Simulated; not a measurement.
# BeH, CAM-B3LYP: a self-consistent calculation at fixed positions

Program: an electronic-structure code (development build), plane waves with its own PAW datasets. The system is an isolated atom, molecule or cluster in a periodic box.

## Input

Lengths are in Å, energies in eV and positions fractional. Keys for the starting density, mixing and convergence are left out.

```yaml
crystal:
  lattice:
    - [9.915244, 0.0, 0.0]
    - [0.0, 9.915244, 0.0]
    - [0.0, 0.0, 9.915244]
  atoms:
    - { symbol: Be, position: [0.5, 0.5, 0.4344727], spin: 1.0 }
    - { symbol: H, position: [0.5, 0.5, 0.5655273] }
kpoints:
  mp_grid: { grid: [1, 1, 1], shift: [0, 0, 0] }
magnetization:
  spin_polarized: true
scf:
  occupations: { method: gaussian, width: 0.0165 }
hamiltonian:
  pseudopotentials: { kind: paw }
  xc: cam_b3lyp
basis:
  ecutwfc: 420
```

## Result

- Free energy: -105.6707 eV per cell, -52.8354 eV per atom (its zero depends on the PAW datasets)
- Valence electrons: 3
- k-points at the start of the run: 1
- Spin: collinear
- Total spin moment of the cell: about 1.0 μB

Electrons near each atom are the smooth valence density's integral over a sphere (radii in Å: Be 1.31, H 0.66). The spheres may overlap, only waves up to 11 Å⁻¹ are summed, and the values aren't ionic charges. The spin moments are the program's own, from other spheres that don't overlap.

| Atom | Electrons | Spin moment, μB |
|---|---|---|
| Be 1 | 1.50 | 0.06 |
| H 2 | 0.73 | 0.05 |

Long-wave Fourier components of the smooth valence density, as its integral over the cell times exp(-iG·r), in electrons:

| h k l | d, Å | Re | Im |
|---|---|---|---|
| 0 0 1 | 9.915 | -2.39 | -0.24 |
| 0 1 0 | 9.915 | -2.75 | 0.00 |
| 1 0 0 | 9.915 | -2.75 | 0.00 |
| 0 1 1 | 7.011 | 2.20 | 0.18 |
| 0 1 -1 | 7.011 | 2.20 | -0.18 |
| 1 0 1 | 7.011 | 2.20 | 0.18 |
| 1 0 -1 | 7.011 | 2.20 | -0.18 |
| 1 1 0 | 7.011 | 2.52 | 0.00 |
| 1 -1 0 | 7.011 | 2.52 | 0.00 |
| 1 1 1 | 5.725 | -2.04 | -0.12 |
| 1 1 -1 | 5.725 | -2.04 | 0.12 |
| 1 -1 1 | 5.725 | -2.04 | -0.12 |
| 1 -1 -1 | 5.725 | -2.04 | 0.12 |
| 0 0 2 | 4.958 | 1.22 | -0.04 |

This state isn't known to be the ground state.
